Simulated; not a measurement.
# Na4Mg2Sn2, PBE: a self-consistent calculation at fixed positions

Program: an electronic-structure code (development build), plane waves with its own PAW datasets. The cell is a crystal's, with a point defect. It was generated, and needn't be a real material.

## Input

Lengths are in Å, energies in eV and positions fractional. Keys for the starting density, mixing and convergence are left out.

```yaml
crystal:
  lattice:
    - [4.995196, 0.029641, -0.064714]
    - [-2.471928, 4.362488, 0.054517]
    - [-0.1294, 0.051166, 10.043092]
  atoms:
    - { symbol: Na, position: [0.337006, 0.651414, 0.586531] }
    - { symbol: Na, position: [0.598366, 0.298852, 0.064891] }
    - { symbol: Na, position: [0.34081, 0.683206, 0.928058] }
    - { symbol: Na, position: [0.632859, 0.385545, 0.398903] }
    - { symbol: Mg, position: [0.994288, 0.01545, 0.265158] }
    - { symbol: Sn, position: [0.990585, 0.976741, 0.748596] }
    - { symbol: Sn, position: [0.341487, 0.610772, 0.226808] }
    - { symbol: Mg, position: [0.666658, 0.355091, 0.755697] }
kpoints:
  mp_grid: { grid: [4, 4, 2], shift: [0.0, 0.5, 0.0] }
magnetization:
  spin_polarized: false
scf:
  occupations: { method: fermi_dirac, width: 0.0113 }
  lower_state_search: "off"
hamiltonian:
  pseudopotentials: { kind: paw }
  xc: pbe
basis:
  ecutwfc: 420
```

## Result

- Free energy: -21842.2409 eV per cell, -2730.2801 eV per atom (its zero depends on the PAW datasets)
- Energy extrapolated to zero smearing: -21842.2408 eV per cell
- Valence electrons: 84
- k-points at the start of the run: 16
- Spin: not polarised

Electrons near each atom are the smooth valence density's integral over a sphere (radii in Å: Na 1.40, Mg 1.40, Sn 1.40). The spheres may overlap, only waves up to 11 Å⁻¹ are summed, and the values aren't ionic charges.

| Atom | Electrons |
|---|---|
| Na 1 | 8.26 |
| Na 2 | 8.28 |
| Na 3 | 8.30 |
| Na 4 | 8.33 |
| Mg 5 | 8.89 |
| Sn 6 | 12.27 |
| Sn 7 | 12.37 |
| Mg 8 | 8.92 |

Long-wave Fourier components of the smooth valence density, as its integral over the cell times exp(-iG·r), in electrons:

| h k l | d, Å | Re | Im |
|---|---|---|---|
| 0 0 1 | 10.040 | 2.61 | -0.15 |
| 0 0 2 | 5.020 | -23.1 | -0.27 |
| 0 1 0 | 4.377 | -9.94 | 2.09 |
| 1 0 0 | 4.360 | -10.2 | -3.85 |
| 1 -1 0 | 4.315 | 5.04 | 1.72 |
| 0 1 1 | 4.028 | 0.01 | 4.91 |
| 1 0 -1 | 4.025 | 1.18 | -7.08 |
| 1 -1 -1 | 4.005 | -10.4 | 2.28 |
| 0 1 -1 | 3.997 | 2.45 | -6.53 |
| 1 0 1 | 3.974 | -8.33 | 3.63 |
| 1 -1 1 | 3.926 | 1.41 | -1.69 |
| 0 0 3 | 3.347 | 4.28 | -0.46 |
| 1 0 -2 | 3.321 | -11.6 | -4.40 |
| 1 -1 -2 | 3.318 | -22.9 | -4.17 |

This state isn't known to be the ground state.
